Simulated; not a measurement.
# Mg2, PBE: a self-consistent calculation at fixed positions

Program: an electronic-structure code (development build), plane waves with its own PAW datasets. The cell matches entry 9008506 of the Crystallography Open Database, at 1.046 times its volume per atom.

## Input

Lengths are in Å, energies in eV and positions fractional. Keys for the starting density, mixing and convergence are left out.

```yaml
crystal:
  lattice:
    - [3.257188, 0.0, 0.0]
    - [1.628589, 2.820808, 0.0]
    - [0.0, 0.0, 5.288126]
  atoms:
    - { symbol: Mg, position: [0.66666, 0.66667, 0.25] }
    - { symbol: Mg, position: [0.33333, 0.33333, 0.75] }
kpoints:
  mp_grid: { grid: [6, 6, 4], shift: [0.0, 0.0, 0.5] }
magnetization:
  spin_polarized: false
scf:
  occupations: { method: fermi_dirac, width: 0.0156 }
  lower_state_search: "off"
hamiltonian:
  pseudopotentials: { kind: paw }
  xc: pbe
basis:
  ecutwfc: 420
```

## Result

- Free energy: -3847.5291 eV per cell, -1923.7646 eV per atom (its zero depends on the PAW datasets)
- Energy extrapolated to zero smearing: -3847.5281 eV per cell
- Valence electrons: 20
- k-points at the start of the run: 14
- Spin: not polarised

Electrons near each atom are the smooth valence density's integral over a sphere (radii in Å: Mg 1.40). The spheres may overlap, only waves up to 11 Å⁻¹ are summed, and the values aren't ionic charges.

| Atom | Electrons |
|---|---|
| Mg 1 | 8.83 |
| Mg 2 | 8.83 |

Long-wave Fourier components of the smooth valence density, as its integral over the cell times exp(-iG·r), in electrons:

| h k l | d, Å | Re | Im |
|---|---|---|---|
| 0 1 0 | 2.821 | -6.87 | 0.00 |
| 1 0 0 | 2.821 | -6.87 | 0.00 |
| 1 1 0 | 2.821 | -6.87 | 0.00 |
| 0 0 2 | 2.644 | -13.3 | 0.00 |
| 0 1 1 | 2.489 | 11.2 | 0.00 |
| 0 1 -1 | 2.489 | -11.2 | 0.00 |
| 1 0 1 | 2.489 | 11.2 | 0.00 |
| 1 0 -1 | 2.489 | -11.2 | 0.00 |
| 1 1 1 | 2.489 | -11.2 | 0.00 |
| 1 1 -1 | 2.489 | 11.2 | 0.00 |
| 0 1 2 | 1.929 | 5.66 | 0.00 |
| 0 1 -2 | 1.929 | 5.66 | 0.00 |
| 1 0 2 | 1.929 | 5.66 | 0.00 |
| 1 0 -2 | 1.929 | 5.66 | 0.00 |

This state isn't known to be the ground state.
